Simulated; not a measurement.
# O6V2CuTe, PBE: a self-consistent calculation at fixed positions

Program: an electronic-structure code (development build), plane waves with its own PAW datasets. The cell is a known structure type with other elements put in, at an estimated volume. It was generated, and needn't be a real material.

## Input

Lengths are in Å, energies in eV and positions fractional. Keys for the starting density, mixing and convergence are left out.

```yaml
crystal:
  lattice:
    - [0.0, 4.908002, 0.0]
    - [4.908002, 0.0, 0.0]
    - [2.454001, 2.454001, -3.825689]
  atoms:
    - { symbol: O, position: [0.206, 0.297, 0.0] }
    - { symbol: O, position: [0.297, 0.794, 0.0] }
    - { symbol: O, position: [0.794, 0.703, 0.0] }
    - { symbol: O, position: [0.703, 0.206, 0.0] }
    - { symbol: O, position: [0.28, 0.28, 0.44] }
    - { symbol: O, position: [0.72, 0.72, 0.56] }
    - { symbol: V, position: [0.75, 0.25, 0.5] }
    - { symbol: V, position: [0.25, 0.75, 0.5] }
    - { symbol: Cu, position: [0.0, 0.0, 0.0] }
    - { symbol: Te, position: [0.5, 0.5, 0.0] }
kpoints:
  mp_grid: { grid: [4, 4, 5], shift: [0.0, 0.0, 0.0] }
magnetization:
  spin_polarized: false
scf:
  occupations: { method: cold, width: 0.0864 }
  lower_state_search: "off"
hamiltonian:
  pseudopotentials: { kind: paw }
  xc: pbe
basis:
  ecutwfc: 420
```

## Result

- Free energy: -22817.2584 eV per cell, -2281.7258 eV per atom (its zero depends on the PAW datasets)
- Energy extrapolated to zero smearing: -22817.2549 eV per cell
- Valence electrons: 97
- k-points at the start of the run: 42
- Spin: not polarised

Electrons near each atom are the smooth valence density's integral over a sphere (radii in Å: O 0.95, V 1.40, Cu 1.40, Te 1.40). The spheres may overlap, only waves up to 11 Å⁻¹ are summed, and the values aren't ionic charges.

| Atom | Electrons |
|---|---|
| O 1 | 5.99 |
| O 2 | 5.99 |
| O 3 | 5.99 |
| O 4 | 5.99 |
| O 5 | 5.99 |
| O 6 | 5.99 |
| V 7 | 11.76 |
| V 8 | 11.76 |
| Cu 9 | 20.74 |
| Te 10 | 18.32 |

Long-wave Fourier components of the smooth valence density, as its integral over the cell times exp(-iG·r), in electrons:

| h k l | d, Å | Re | Im |
|---|---|---|---|
| 0 1 0 | 4.131 | 2.65 | 0.00 |
| 0 1 1 | 4.131 | 2.65 | 0.00 |
| 1 0 0 | 4.131 | 2.65 | 0.00 |
| 1 0 1 | 4.131 | 2.65 | 0.00 |
| 0 0 1 | 3.826 | 18.4 | 0.00 |
| 1 1 1 | 3.470 | 15.6 | 0.00 |
| 1 -1 0 | 3.470 | 15.6 | 0.00 |
| 1 1 0 | 2.570 | 27.5 | 0.00 |
| 1 1 2 | 2.570 | 27.5 | 0.00 |
| 1 -1 1 | 2.570 | 27.5 | 0.00 |
| 1 -1 -1 | 2.570 | 27.5 | 0.00 |
| 0 2 1 | 2.454 | 29.7 | 0.00 |
| 2 0 1 | 2.454 | 29.7 | 0.00 |
| 0 1 2 | 2.263 | 9.10 | 0.00 |

This state isn't known to be the ground state.
